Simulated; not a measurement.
# F2Sr2Se2Cu2, PBEsol with spin-orbit coupling: a self-consistent calculation at fixed positions

Program: an electronic-structure code (development build), plane waves with its own PAW datasets. The cell matches entry 1528748 of the Crystallography Open Database, at 1.015 times its volume per atom.

## Input

Lengths are in Å, energies in eV and positions fractional. Keys for the starting density, mixing and convergence are left out.

```yaml
crystal:
  lattice:
    - [4.083147, 0.0, 0.0]
    - [0.0, 4.083147, 0.0]
    - [0.0, 0.0, 8.885844]
  atoms:
    - { symbol: F, position: [0.25, 0.75, 0.5] }
    - { symbol: F, position: [0.75, 0.25, 0.5] }
    - { symbol: Sr, position: [0.25, 0.25, 0.1601] }
    - { symbol: Sr, position: [0.75, 0.75, 0.8399] }
    - { symbol: Se, position: [0.25, 0.25, 0.6708] }
    - { symbol: Se, position: [0.75, 0.75, 0.3292] }
    - { symbol: Cu, position: [0.25, 0.75, 0.0] }
    - { symbol: Cu, position: [0.75, 0.25, 0.0] }
kpoints:
  mp_grid: { grid: [5, 5, 2], shift: [0.0, 0.0, 0.5] }
magnetization:
  noncollinear: true
  spin_orbit: true
scf:
  occupations: { method: fermi_dirac, width: 0.0209 }
hamiltonian:
  pseudopotentials: { kind: paw_fr }
  xc: pbesol
basis:
  ecutwfc: 420
```

## Result

- Free energy: -32606.5694 eV per cell, -4075.8212 eV per atom (its zero depends on the PAW datasets)
- Energy extrapolated to zero smearing: -32606.5612 eV per cell
- Valence electrons: 104
- k-points at the start of the run: 6
- Spin: spinor wavefunctions, with every site's spin moment under 0.01 μB

Electrons near each atom are the smooth valence density's integral over a sphere (radii in Å: F 0.96, Sr 1.40, Se 1.40, Cu 1.40). The spheres may overlap, only waves up to 11 Å⁻¹ are summed, and the values aren't ionic charges.

| Atom | Electrons |
|---|---|
| F 1 | 6.55 |
| F 2 | 6.55 |
| Sr 3 | 8.43 |
| Sr 4 | 8.43 |
| Se 5 | 14.59 |
| Se 6 | 14.59 |
| Cu 7 | 18.69 |
| Cu 8 | 18.69 |

Long-wave Fourier components of the smooth valence density, as its integral over the cell times exp(-iG·r), in electrons:

| h k l | d, Å | Re | Im |
|---|---|---|---|
| 0 0 1 | 8.886 | 18.1 | 0.00 |
| 0 0 2 | 4.443 | 25.9 | 0.00 |
| 0 1 1 | 3.710 | 11.7 | 0.00 |
| 0 1 -1 | 3.710 | -11.7 | 0.00 |
| 1 0 1 | 3.710 | 11.7 | 0.00 |
| 1 0 -1 | 3.710 | -11.7 | 0.00 |
| 0 1 2 | 3.006 | -26.4 | 0.00 |
| 0 1 -2 | 3.006 | 26.4 | 0.00 |
| 1 0 2 | 3.006 | -26.4 | 0.00 |
| 1 0 -2 | 3.006 | 26.4 | 0.00 |
| 0 0 3 | 2.962 | 30.4 | 0.00 |
| 1 1 0 | 2.887 | 9.53 | 0.00 |
| 1 -1 0 | 2.887 | -9.53 | 0.00 |
| 1 1 1 | 2.746 | 22.7 | 0.00 |

A later search on this cell and these settings reached a state 2.5 meV per atom lower, so the state above isn't the ground state.
